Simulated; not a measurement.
# Tl2Pd4O4, a composed functional: a self-consistent calculation at fixed positions

Program: an electronic-structure code (development build), plane waves with its own PAW datasets. The cell is a known structure type with other elements put in, then strained and with its atoms displaced. It was generated, and needn't be a real material.

## Input

Lengths are in Å, energies in eV and positions fractional. Keys for the starting density, mixing and convergence are left out.

```yaml
crystal:
  lattice:
    - [-0.034838, 5.758456, 0.033158]
    - [5.618549, -0.031804, 0.097018]
    - [2.713152, 2.83877, -4.57377]
  atoms:
    - { symbol: Tl, position: [0.354365, 0.119336, 0.776171] }
    - { symbol: Tl, position: [0.623314, 0.893237, 0.209933] }
    - { symbol: Pd, position: [0.492091, 0.505222, 0.995114] }
    - { symbol: Pd, position: [0.008243, 0.497054, 0.982621] }
    - { symbol: O, position: [0.821929, 0.296017, 0.403843] }
    - { symbol: O, position: [0.268959, 0.293297, 0.380641] }
    - { symbol: O, position: [0.173902, 0.695941, 0.592043] }
    - { symbol: O, position: [0.719748, 0.680236, 0.614863] }
    - { symbol: Pd, position: [0.996815, 0.991063, 0.501617] }
    - { symbol: Pd, position: [0.992067, 0.485488, 0.502883] }
kpoints:
  mp_grid: { grid: [4, 4, 4], shift: [0.0, 0.0, 0.0] }
magnetization:
  spin_polarized: false
scf:
  occupations: { method: tetrahedron }
  lower_state_search: "off"
hamiltonian:
  pseudopotentials: { kind: paw }
  xc: { exchange: { b88: 0.41, rpbe: 0.59 }, correlation: vwn5 }
basis:
  ecutwfc: 420
```

## Result

- Free energy: -53581.5775 eV per cell, -5358.1578 eV per atom (its zero depends on the PAW datasets)
- Valence electrons: 122
- k-points at the start of the run: 36
- Spin: not polarised

Electrons near each atom are the smooth valence density's integral over a sphere (radii in Å: Tl 1.40, Pd 1.40, O 0.95). The spheres may overlap, only waves up to 11 Å⁻¹ are summed, and the values aren't ionic charges.

| Atom | Electrons |
|---|---|
| Tl 1 | 11.28 |
| Tl 2 | 11.27 |
| Pd 3 | 18.14 |
| Pd 4 | 17.78 |
| O 5 | 5.82 |
| O 6 | 5.90 |
| O 7 | 5.88 |
| O 8 | 5.89 |
| Pd 9 | 17.95 |
| Pd 10 | 18.10 |

Long-wave Fourier components of the smooth valence density, as its integral over the cell times exp(-iG·r), in electrons:

| h k l | d, Å | Re | Im |
|---|---|---|---|
| 1 0 0 | 4.917 | 20.1 | -1.39 |
| 0 1 0 | 4.878 | -22.0 | -1.31 |
| 1 0 1 | 4.867 | -22.8 | 0.08 |
| 0 1 1 | 4.732 | -21.0 | -1.88 |
| 0 0 1 | 4.637 | -12.5 | 2.44 |
| 1 -1 0 | 4.045 | -0.36 | 1.84 |
| 1 1 1 | 3.996 | -1.50 | 1.09 |
| 1 1 0 | 3.077 | -15.3 | -1.28 |
| 1 -1 1 | 3.074 | 16.3 | 3.05 |
| 1 -1 -1 | 3.023 | -14.5 | 2.15 |
| 1 1 2 | 2.980 | 16.3 | -0.47 |
| 2 0 1 | 2.879 | 2.90 | -1.15 |
| 0 2 1 | 2.808 | 29.7 | -0.10 |
| 0 1 -1 | 2.748 | -13.8 | 3.20 |

This state isn't known to be the ground state.
